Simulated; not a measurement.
# F9Co3Cs3, r2SCAN: a self-consistent calculation at fixed positions

Program: an electronic-structure code (development build), plane waves with its own PAW datasets. The cell is strained, with displaced atoms. It was generated, and needn't be a real material.

## Input

Lengths are in Å, energies in eV and positions fractional. Keys for the starting density, mixing and convergence are left out.

```yaml
crystal:
  lattice:
    - [3.200067, 5.405057, 0.008932]
    - [-3.196413, 5.402947, 0.019357]
    - [-3.210315, 1.820149, 7.666442]
  atoms:
    - { symbol: F, position: [0.702624, 0.024727, 0.67356] }
    - { symbol: F, position: [0.308052, 0.071799, 0.642217] }
    - { symbol: F, position: [0.631674, 0.637073, 0.684699] }
    - { symbol: F, position: [0.734261, 0.019078, 0.302716] }
    - { symbol: F, position: [0.269318, 0.037704, 0.286578] }
    - { symbol: F, position: [0.334046, 0.395056, 0.293677] }
    - { symbol: Co, position: [0.473841, 0.981139, 0.52425] }
    - { symbol: Cs, position: [0.95594, 0.990173, 0.015367] }
    - { symbol: F, position: [0.473587, 0.47991, 0.995597] }
    - { symbol: F, position: [0.031025, 0.470709, 0.993644] }
    - { symbol: F, position: [0.566608, 0.940908, 0.040868] }
    - { symbol: Co, position: [0.39393, 0.227988, 0.118583] }
    - { symbol: Co, position: [0.587943, 0.748155, 0.865852] }
    - { symbol: Cs, position: [0.192873, 0.56573, 0.663536] }
    - { symbol: Cs, position: [0.757468, 0.443301, 0.329898] }
kpoints:
  mp_grid: { grid: [4, 4, 3], shift: [0.5, 0.0, 0.0] }
magnetization:
  spin_polarized: false
scf:
  occupations: { method: fermi_dirac }
  lower_state_search: "off"
hamiltonian:
  pseudopotentials: { kind: paw }
  xc: r2scan
basis:
  ecutwfc: 500
```

## Result

- Free energy: -39743.0936 eV per cell, -2649.5396 eV per atom (its zero depends on the PAW datasets)
- Energy extrapolated to zero smearing: -39742.9019 eV per cell
- Valence electrons: 141
- k-points at the start of the run: 24
- Spin: not polarised

Electrons near each atom are the smooth valence density's integral over a sphere (radii in Å: F 0.96, Co 1.39, Cs 1.40). The spheres may overlap, only waves up to 11 Å⁻¹ are summed, and the values aren't ionic charges.

| Atom | Electrons |
|---|---|
| F 1 | 6.70 |
| F 2 | 7.03 |
| F 3 | 6.80 |
| F 4 | 6.70 |
| F 5 | 6.72 |
| F 6 | 6.70 |
| Co 7 | 18.35 |
| Cs 8 | 6.71 |
| F 9 | 6.77 |
| F 10 | 6.69 |
| F 11 | 6.74 |
| Co 12 | 16.99 |
| Co 13 | 16.38 |
| Cs 14 | 6.69 |
| Cs 15 | 6.70 |

Long-wave Fourier components of the smooth valence density, as its integral over the cell times exp(-iG·r), in electrons:

| h k l | d, Å | Re | Im |
|---|---|---|---|
| 0 0 1 | 7.656 | 11.1 | -0.80 |
| 0 1 1 | 5.358 | -48.4 | -2.80 |
| 1 0 0 | 5.354 | -50.6 | -2.05 |
| 1 1 0 | 5.254 | -41.4 | 0.47 |
| 1 0 -1 | 4.965 | 13.4 | 6.76 |
| 0 1 0 | 4.952 | 20.6 | -2.26 |
| 1 1 1 | 4.899 | 20.9 | 3.63 |
| 0 1 2 | 3.984 | -12.7 | -12.1 |
| 1 0 1 | 3.974 | -11.8 | -2.00 |
| 1 1 -1 | 3.925 | -15.5 | 8.86 |
| 0 0 2 | 3.828 | 5.51 | -12.9 |
| 1 0 -2 | 3.528 | 10.9 | -11.2 |
| 0 1 -1 | 3.517 | 10.8 | 2.01 |
| 1 1 2 | 3.509 | 8.37 | 12.3 |

This state isn't known to be the ground state.
